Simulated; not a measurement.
# Au5PdCr2, PBE: a self-consistent calculation at fixed positions

Program: an electronic-structure code (development build), plane waves with its own PAW datasets. The cell is a crystal's, with a point defect. It was generated, and needn't be a real material.

## Input

Lengths are in Å, energies in eV and positions fractional. Keys for the starting density, mixing and convergence are left out.

```yaml
crystal:
  lattice:
    - [4.105221, 0.001598, -4.109764]
    - [-0.005512, 4.119061, -0.00711]
    - [4.110227, -0.012622, 4.11477]
  atoms:
    - { symbol: Au, position: [0.189585, 0.531954, 0.8016] }
    - { symbol: Au, position: [0.848467, 0.432802, 0.184927] }
    - { symbol: Pd, position: [0.013905, 0.027269, 0.449932], spin: 1, spin_axis: [0.94858, -0.00182, 0.31654] }
    - { symbol: Au, position: [0.505636, 0.024546, 0.994352] }
    - { symbol: Au, position: [0.274909, 0.520222, 0.205821] }
    - { symbol: Au, position: [0.695297, 0.508757, 0.768574] }
    - { symbol: Cr, position: [0.99469, 0.889473, 0.031889], spin: 3, spin_axis: [-0.31591, 0.00207, -0.94879] }
    - { symbol: Cr, position: [0.577783, 0.99141, 0.515699], spin: 3, spin_axis: [0.94858, -0.00182, 0.31654] }
kpoints:
  mp_grid: { grid: [3, 5, 3], shift: [0.5, 0.5, 0.0] }
magnetization:
  noncollinear: true
  spin_orbit: false
scf:
  occupations: { method: cold, width: 0.0134 }
hamiltonian:
  pseudopotentials: { kind: paw }
  xc: pbe
basis:
  ecutwfc: 420
```

## Result

- Free energy: -79469.6076 eV per cell, -9933.7009 eV per atom (its zero depends on the PAW datasets)
- Energy extrapolated to zero smearing: -79469.6075 eV per cell
- Valence electrons: 141
- k-points at the start of the run: 23
- Spin: spinor wavefunctions
- Total spin moment of the cell: about (0.3, 0.0, 0.3) μB

Electrons near each atom are the smooth valence density's integral over a sphere (radii in Å: Au 1.40, Pd 1.40, Cr 1.40). The spheres may overlap, only waves up to 11 Å⁻¹ are summed, and the values aren't ionic charges. The spin moments are the program's own, under a smooth weight round each atom that overlaps its neighbours', so an atom can show some of a neighbour's spin and they needn't add up to the total.

| Atom | Electrons | Spin moment (x, y, z), μB |
|---|---|---|
| Au 1 | 18.07 | -0.08, 0.00, -0.07 |
| Au 2 | 18.29 | -0.10, 0.00, -0.09 |
| Pd 3 | 17.34 | -0.03, 0.00, -0.03 |
| Au 4 | 17.97 | -0.01, 0.00, -0.01 |
| Au 5 | 18.16 | -0.04, 0.00, -0.04 |
| Au 6 | 18.03 | 0.03, 0.00, 0.03 |
| Cr 7 | 13.94 | -2.15, 0.01, -1.88 |
| Cr 8 | 13.01 | 2.53, -0.01, 2.19 |

Long-wave Fourier components of the smooth valence density, as its integral over the cell times exp(-iG·r), in electrons:

| h k l | d, Å | Re | Im |
|---|---|---|---|
| 0 0 1 | 5.816 | 19.5 | -4.54 |
| 1 0 0 | 5.809 | 8.35 | 2.78 |
| 0 1 0 | 4.119 | -8.51 | 2.71 |
| 1 0 -1 | 4.112 | 1.14 | 8.28 |
| 1 0 1 | 4.108 | -8.06 | -18.5 |
| 0 1 -1 | 3.368 | -9.47 | 10.8 |
| 1 1 0 | 3.361 | 0.50 | 10.2 |
| 1 -1 0 | 3.359 | -13.5 | 3.78 |
| 0 1 1 | 3.354 | -20.9 | -0.52 |
| 1 1 -1 | 2.915 | -7.28 | 13.7 |
| 1 -1 1 | 2.913 | -6.65 | -8.93 |
| 0 0 2 | 2.908 | 0.46 | -2.73 |
| 1 -1 -1 | 2.905 | -18.2 | -10.9 |
| 1 1 1 | 2.905 | -6.54 | 2.20 |

This state isn't known to be the ground state.
